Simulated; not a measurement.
# In10Br10, r2SCAN: a self-consistent calculation at fixed positions

Program: an electronic-structure code (development build), plane waves with its own PAW datasets. The cell is a slab in vacuum. It was generated, and needn't be a real material.

## Input

Lengths are in Å, energies in eV and positions fractional. Keys for the starting density, mixing and convergence are left out.

```yaml
crystal:
  lattice:
    - [6.526126, 0.0, 0.0]
    - [0.18176, 4.702796, 0.0]
    - [0.0, 0.0, 36.61798281]
  atoms:
    - { symbol: In, position: [0.204257, 0.745766, 0.23212639] }
    - { symbol: In, position: [0.949433, 0.785954, 0.34000965] }
    - { symbol: In, position: [0.711954, 0.865944, 0.45566641] }
    - { symbol: In, position: [0.466604, 0.85938, 0.56872158] }
    - { symbol: In, position: [0.262587, 0.836061, 0.68202996] }
    - { symbol: In, position: [0.538474, 0.24465, 0.31666886] }
    - { symbol: In, position: [0.307579, 0.33511, 0.4297045] }
    - { symbol: In, position: [0.073888, 0.314896, 0.54434297] }
    - { symbol: In, position: [0.827421, 0.363118, 0.66036078] }
    - { symbol: In, position: [0.621901, 0.360456, 0.76787362] }
    - { symbol: Br, position: [0.586973, 0.781956, 0.25622913] }
    - { symbol: Br, position: [0.374755, 0.752278, 0.36864426] }
    - { symbol: Br, position: [0.130699, 0.772363, 0.48653608] }
    - { symbol: Br, position: [0.876873, 0.798039, 0.59442013] }
    - { symbol: Br, position: [0.634123, 0.844077, 0.70910159] }
    - { symbol: Br, position: [0.154509, 0.222825, 0.28882434] }
    - { symbol: Br, position: [0.921815, 0.284653, 0.40675758] }
    - { symbol: Br, position: [0.688019, 0.329747, 0.52315206] }
    - { symbol: Br, position: [0.44866, 0.312087, 0.63558595] }
    - { symbol: Br, position: [0.215825, 0.371725, 0.74416318] }
kpoints:
  mp_grid: { grid: [3, 4, 1], shift: [0.0, 0.0, 0.0] }
magnetization:
  spin_polarized: false
scf:
  occupations: { method: fermi_dirac, width: 0.1497 }
  lower_state_search: "off"
hamiltonian:
  pseudopotentials: { kind: paw }
  xc: r2scan
efield:
  axis: 3
  dipole_correction: true
basis:
  ecutwfc: 500
```

## Result

- Free energy: -84060.1486 eV per cell, -4203.0074 eV per atom (its zero depends on the PAW datasets)
- Energy extrapolated to zero smearing: -84060.1306 eV per cell
- Valence electrons: 200
- k-points at the start of the run: 7
- Spin: not polarised

Electrons near each atom are the smooth valence density's integral over a sphere (radii in Å: In 1.40, Br 1.40). The spheres may overlap, only waves up to 11 Å⁻¹ are summed, and the values aren't ionic charges.

| Atom | Electrons |
|---|---|
| In 1 | 11.28 |
| In 2 | 11.24 |
| In 3 | 11.24 |
| In 4 | 11.26 |
| In 5 | 11.32 |
| In 6 | 11.29 |
| In 7 | 11.30 |
| In 8 | 11.32 |
| In 9 | 11.31 |
| In 10 | 11.24 |
| Br 11 | 6.11 |
| Br 12 | 6.08 |
| Br 13 | 6.08 |
| Br 14 | 6.09 |
| Br 15 | 6.14 |
| Br 16 | 6.12 |
| Br 17 | 6.11 |
| Br 18 | 6.12 |
| Br 19 | 6.13 |
| Br 20 | 6.08 |

Long-wave Fourier components of the smooth valence density, as the integral over the cell of the density times exp(-iG·r), in electrons:

| h k l | d, Å | Re | Im |
|---|---|---|---|
| 0 0 1 | 36.618 | -109 | 0.45 |
| 0 0 2 | 18.309 | -23.2 | -0.94 |
| 0 0 3 | 12.206 | 28.6 | 0.99 |
| 0 0 4 | 9.155 | 19.3 | -0.52 |
| 0 0 5 | 7.324 | -11.4 | 0.54 |
| 1 0 0 | 6.521 | -11.1 | -6.23 |
| 1 0 1 | 6.420 | -14.1 | -9.19 |
| 1 0 -1 | 6.420 | 13.1 | 8.20 |
| 1 0 2 | 6.143 | 11.1 | 6.31 |
| 1 0 -2 | 6.143 | 14.1 | 6.70 |
| 0 0 6 | 6.103 | -9.25 | -1.89 |
| 1 0 3 | 5.752 | 4.82 | 5.85 |
| 1 0 -3 | 5.752 | -11.5 | -4.14 |
| 1 0 4 | 5.311 | 2.38 | -2.57 |

This state isn't known to be the ground state.
